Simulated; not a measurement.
# Mg2C2O6, a composed functional: a self-consistent calculation at fixed positions

Program: an electronic-structure code (development build), plane waves with its own PAW datasets. The cell is a slab in vacuum. It was generated, and needn't be a real material.

## Input

Lengths are in Å, energies in eV and positions fractional. Keys for the starting density, mixing and convergence are left out.

```yaml
crystal:
  lattice:
    - [5.618162, 0.0, 0.0]
    - [-1.873981, -4.178609, 0.0]
    - [0.0, 0.0, 19.88333412]
  atoms:
    - { symbol: Mg, position: [0.810905, 0.318356, 0.56839894] }
    - { symbol: Mg, position: [0.432584, 0.630364, 0.47381773] }
    - { symbol: C, position: [0.729355, 0.28685, 0.42847379] }
    - { symbol: C, position: [0.120803, 0.992955, 0.52327054] }
    - { symbol: O, position: [0.658808, 0.136554, 0.47925216] }
    - { symbol: O, position: [0.728196, 0.571063, 0.4274937] }
    - { symbol: O, position: [0.594762, 0.582321, 0.56334454] }
    - { symbol: O, position: [0.188674, 0.162851, 0.46562479] }
    - { symbol: O, position: [0.113566, 0.712767, 0.52171291] }
    - { symbol: O, position: [0.067813, 0.090583, 0.5725063] }
kpoints:
  mp_grid: { grid: [4, 4, 1], shift: [0.0, 0.5, 0.0] }
magnetization:
  spin_polarized: false
scf:
  occupations: { method: fermi_dirac }
  lower_state_search: "off"
hamiltonian:
  pseudopotentials: { kind: paw }
  xc: { exchange: rpw86, correlation: lda }
efield:
  axis: 3
  dipole_correction: true
  amplitude: -0.111
basis:
  ecutwfc: 420
```

## Result

- Free energy: -7895.9051 eV per cell, -789.5905 eV per atom (its zero depends on the PAW datasets)
- Energy extrapolated to zero smearing: -7895.8091 eV per cell
- Valence electrons: 64
- k-points at the start of the run: 8
- Spin: not polarised

Electrons near each atom are the smooth valence density's integral over a sphere (radii in Å: Mg 1.40, C 1.06, O 0.95). The spheres may overlap, only waves up to 11 Å⁻¹ are summed, and the values aren't ionic charges.

| Atom | Electrons |
|---|---|
| Mg 1 | 9.23 |
| Mg 2 | 9.40 |
| C 3 | 5.29 |
| C 4 | 6.37 |
| O 5 | 6.11 |
| O 6 | 5.85 |
| O 7 | 5.51 |
| O 8 | 5.90 |
| O 9 | 6.05 |
| O 10 | 6.16 |

Long-wave Fourier components of the smooth valence density, as its integral over the cell times exp(-iG·r), in electrons:

| h k l | d, Å | Re | Im |
|---|---|---|---|
| 0 0 1 | 19.883 | -60.0 | 2.43 |
| 0 0 2 | 9.942 | 49.0 | -4.15 |
| 0 0 3 | 6.628 | -33.7 | 4.60 |
| 1 0 0 | 5.126 | 0.30 | 7.30 |
| 0 0 4 | 4.971 | 17.3 | -3.53 |
| 1 0 1 | 4.964 | 0.12 | -1.72 |
| 1 0 -1 | 4.964 | -0.08 | -10.0 |
| 1 0 2 | 4.556 | -0.81 | -5.63 |
| 1 0 -2 | 4.556 | -0.98 | 9.67 |
| 1 -1 0 | 4.184 | 3.46 | -2.99 |
| 0 1 0 | 4.179 | -6.71 | -5.15 |
| 1 -1 1 | 4.095 | -3.52 | 2.25 |
| 1 -1 -1 | 4.095 | -2.45 | 2.62 |
| 0 1 1 | 4.089 | 7.68 | 5.46 |

This state isn't known to be the ground state.
